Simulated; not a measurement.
# NdH3, RPBE: a self-consistent calculation at fixed positions

Program: an electronic-structure code (development build), plane waves with its own PAW datasets. The system is an isolated atom, molecule or cluster in a periodic box.

## Input

Lengths are in Å, energies in eV and positions fractional. Keys for the starting density, mixing and convergence are left out.

```yaml
crystal:
  lattice:
    - [12.526036, 0.0, 0.0]
    - [0.0, 12.526036, 0.0]
    - [0.0, 0.0, 12.526036]
  atoms:
    - { symbol: Nd, position: [0.5, 0.5, 0.5] }
    - { symbol: H, position: [0.675783051, 0.5, 0.5] }
    - { symbol: H, position: [0.412108474, 0.652232588, 0.5] }
    - { symbol: H, position: [0.412108474, 0.347767412, 0.5] }
kpoints:
  mp_grid: { grid: [1, 1, 1], shift: [0.0, 0.0, 0.0] }
magnetization:
  spin_polarized: false
scf:
  occupations: { method: fermi_dirac }
  lower_state_search: "off"
hamiltonian:
  pseudopotentials: { kind: paw }
  xc: rpbe
basis:
  ecutwfc: 420
```

## Result

- Free energy: -7384.9508 eV per cell, -1846.2377 eV per atom (its zero depends on the PAW datasets)
- Energy extrapolated to zero smearing: -7384.6302 eV per cell
- Valence electrons: 17
- k-points at the start of the run: 1
- Spin: not polarised

Electrons near each atom are the smooth valence density's integral over a sphere (radii in Å: Nd 1.40, H 0.66). The spheres may overlap, only waves up to 11 Å⁻¹ are summed, and the values aren't ionic charges.

| Atom | Electrons |
|---|---|
| Nd 1 | 11.43 |
| H 2 | 0.62 |
| H 3 | 0.62 |
| H 4 | 0.62 |

Long-wave Fourier components of the smooth valence density, as its integral over the cell times exp(-iG·r), in electrons:

| h k l | d, Å | Re | Im |
|---|---|---|---|
| 0 0 1 | 12.526 | -16.4 | 0.00 |
| 0 1 0 | 12.526 | -15.1 | 0.00 |
| 1 0 0 | 12.526 | -15.1 | -0.21 |
| 0 1 1 | 8.857 | 14.6 | 0.00 |
| 0 1 -1 | 8.857 | 14.6 | 0.00 |
| 1 0 1 | 8.857 | 14.6 | 0.20 |
| 1 0 -1 | 8.857 | 14.6 | 0.20 |
| 1 1 0 | 8.857 | 13.5 | -0.39 |
| 1 -1 0 | 8.857 | 13.5 | -0.39 |
| 1 1 1 | 7.232 | -13.1 | 0.37 |
| 1 1 -1 | 7.232 | -13.1 | 0.37 |
| 1 -1 1 | 7.232 | -13.1 | 0.37 |
| 1 -1 -1 | 7.232 | -13.1 | 0.37 |
| 0 0 2 | 6.263 | 14.7 | 0.00 |

This state isn't known to be the ground state.
